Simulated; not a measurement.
# Ta4Te8Ni4, BLYP: a self-consistent calculation at fixed positions

Program: an electronic-structure code (development build), plane waves with its own PAW datasets. The cell is a known structure type with other elements put in, at an estimated volume. It was generated, and needn't be a real material.

## Input

Lengths are in Å, energies in eV and positions fractional. Keys for the starting density, mixing and convergence are left out.

```yaml
crystal:
  lattice:
    - [8.194789, 0.0, 0.0]
    - [0.0, 6.297475, 0.0]
    - [-3.531296, 0.0, 6.994108]
  atoms:
    - { symbol: Ta, position: [0.4904, 0.4846, 0.1994] }
    - { symbol: Ta, position: [0.5096, 0.9846, 0.3006] }
    - { symbol: Ta, position: [0.5096, 0.5154, 0.8006] }
    - { symbol: Ta, position: [0.4904, 0.0154, 0.6994] }
    - { symbol: Te, position: [0.1804, 0.7501, 0.091] }
    - { symbol: Te, position: [0.8196, 0.2501, 0.409] }
    - { symbol: Te, position: [0.8196, 0.2499, 0.909] }
    - { symbol: Te, position: [0.1804, 0.7499, 0.591] }
    - { symbol: Te, position: [0.7276, 0.7431, 0.6378] }
    - { symbol: Te, position: [0.2724, 0.2431, 0.8622] }
    - { symbol: Te, position: [0.2724, 0.2569, 0.3622] }
    - { symbol: Te, position: [0.7276, 0.7569, 0.1378] }
    - { symbol: Ni, position: [0.3985, 0.6526, 0.4442] }
    - { symbol: Ni, position: [0.6015, 0.1526, 0.0558] }
    - { symbol: Ni, position: [0.6015, 0.3474, 0.5558] }
    - { symbol: Ni, position: [0.3985, 0.8474, 0.9442] }
kpoints:
  mp_grid: { grid: [3, 3, 3], shift: [0.0, 0.5, 0.5] }
magnetization:
  spin_polarized: false
scf:
  occupations: { method: cold, width: 0.0102 }
  lower_state_search: "off"
hamiltonian:
  pseudopotentials: { kind: paw }
  xc: blyp
basis:
  ecutwfc: 420
```

## Result

- Free energy: -119198.7463 eV per cell, -7449.9216 eV per atom (its zero depends on the PAW datasets)
- Energy extrapolated to zero smearing: -119198.7462 eV per cell
- Valence electrons: 252
- k-points at the start of the run: 10
- Spin: not polarised

Electrons near each atom are the smooth valence density's integral over a sphere (radii in Å: Ta 1.40, Te 1.40, Ni 1.38). The spheres may overlap, only waves up to 11 Å⁻¹ are summed, and the values aren't ionic charges.

| Atom | Electrons |
|---|---|
| Ta 1 | 11.24 |
| Ta 2 | 11.24 |
| Ta 3 | 11.24 |
| Ta 4 | 11.24 |
| Te 5 | 14.25 |
| Te 6 | 14.25 |
| Te 7 | 14.25 |
| Te 8 | 14.25 |
| Te 9 | 14.28 |
| Te 10 | 14.28 |
| Te 11 | 14.28 |
| Te 12 | 14.28 |
| Ni 13 | 18.11 |
| Ni 14 | 18.11 |
| Ni 15 | 18.11 |
| Ni 16 | 18.11 |

Long-wave Fourier components of the smooth valence density, as its integral over the cell times exp(-iG·r), in electrons:

| h k l | d, Å | Re | Im |
|---|---|---|---|
| 1 0 0 | 7.315 | -84.0 | 0.00 |
| 1 1 0 | 4.773 | 26.8 | 0.00 |
| 1 -1 0 | 4.773 | -26.8 | 0.00 |
| 0 1 1 | 4.680 | 23.8 | 0.00 |
| 0 1 -1 | 4.680 | 23.8 | 0.00 |
| 1 1 -1 | 4.626 | -27.0 | 0.00 |
| 1 -1 -1 | 4.626 | -27.0 | 0.00 |
| 1 0 -2 | 3.916 | -29.8 | 0.00 |
| 2 0 0 | 3.658 | -20.9 | 0.00 |
| 0 0 2 | 3.497 | 30.7 | 0.00 |
| 1 1 1 | 3.493 | -5.97 | 0.00 |
| 1 -1 1 | 3.493 | -5.97 | 0.00 |
| 2 1 -1 | 3.427 | 13.4 | 0.00 |
| 2 -1 -1 | 3.427 | 13.4 | 0.00 |

This state isn't known to be the ground state.
